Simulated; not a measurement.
# Ti2Ni2Cl5Se, r2SCAN: a self-consistent calculation at fixed positions

Program: an electronic-structure code (development build), plane waves with its own PAW datasets. The cell is a crystal's, with a point defect. It was generated, and needn't be a real material.

## Input

Lengths are in Å, energies in eV and positions fractional. Keys for the starting density, mixing and convergence are left out.

```yaml
crystal:
  lattice:
    - [6.348715, 0.000116, -0.000375]
    - [-3.174257, 5.496811, 0.000251]
    - [-0.000313, 6.1e-05, 5.298219]
  atoms:
    - { symbol: Ti, position: [0.335016, 0.661478, 0.754969] }
    - { symbol: Ti, position: [0.658521, 0.332716, 0.245747] }
    - { symbol: Ni, position: [0.993472, 0.001401, 0.008509] }
    - { symbol: Ni, position: [0.009207, 0.001711, 0.498716] }
    - { symbol: Cl, position: [0.161945, 0.322741, 0.249962] }
    - { symbol: Cl, position: [0.835951, 0.158194, 0.746102] }
    - { symbol: Cl, position: [0.682089, 0.846422, 0.244025] }
    - { symbol: Cl, position: [0.835326, 0.676635, 0.745206] }
    - { symbol: Cl, position: [0.163026, 0.845884, 0.25518] }
    - { symbol: Se, position: [0.312315, 0.14832, 0.755859] }
kpoints:
  mp_grid: { grid: [4, 4, 4], shift: [0.0, 0.0, 0.0] }
magnetization:
  spin_polarized: false
scf:
  occupations: { method: gaussian, width: 0.0454 }
  lower_state_search: "off"
hamiltonian:
  pseudopotentials: { kind: paw }
  xc: r2scan
basis:
  ecutwfc: 500
```

## Result

- Free energy: -27595.2266 eV per cell, -2759.5227 eV per atom (its zero depends on the PAW datasets)
- Energy extrapolated to zero smearing: -27595.2190 eV per cell
- Valence electrons: 111
- k-points at the start of the run: 36
- Spin: not polarised

Electrons near each atom are the smooth valence density's integral over a sphere (radii in Å: Ti 1.40, Ni 1.38, Cl 1.28, Se 1.40). The spheres may overlap, only waves up to 11 Å⁻¹ are summed, and the values aren't ionic charges.

| Atom | Electrons |
|---|---|
| Ti 1 | 10.27 |
| Ti 2 | 10.27 |
| Ni 3 | 18.60 |
| Ni 4 | 18.62 |
| Cl 5 | 6.41 |
| Cl 6 | 6.38 |
| Cl 7 | 6.43 |
| Cl 8 | 6.37 |
| Cl 9 | 6.42 |
| Se 10 | 15.36 |

Long-wave Fourier components of the smooth valence density, as its integral over the cell times exp(-iG·r), in electrons:

| h k l | d, Å | Re | Im |
|---|---|---|---|
| 1 0 0 | 5.498 | 26.3 | -8.33 |
| 1 -1 0 | 5.498 | 35.1 | -7.27 |
| 0 1 0 | 5.497 | 35.5 | -7.28 |
| 0 0 1 | 5.298 | 0.79 | 7.42 |
| 1 0 -1 | 3.815 | -15.0 | 4.67 |
| 1 -1 -1 | 3.815 | 0.90 | -1.64 |
| 1 0 1 | 3.815 | 13.6 | -2.50 |
| 1 -1 1 | 3.815 | -0.68 | 4.42 |
| 0 1 1 | 3.815 | -1.19 | 3.21 |
| 0 1 -1 | 3.815 | 1.23 | -3.85 |
| 2 -1 0 | 3.174 | 27.9 | -1.11 |
| 1 1 0 | 3.174 | 28.3 | -2.14 |
| 1 -2 0 | 3.174 | 42.9 | -1.04 |
| 2 0 0 | 2.749 | 4.98 | 4.16 |

This state isn't known to be the ground state.
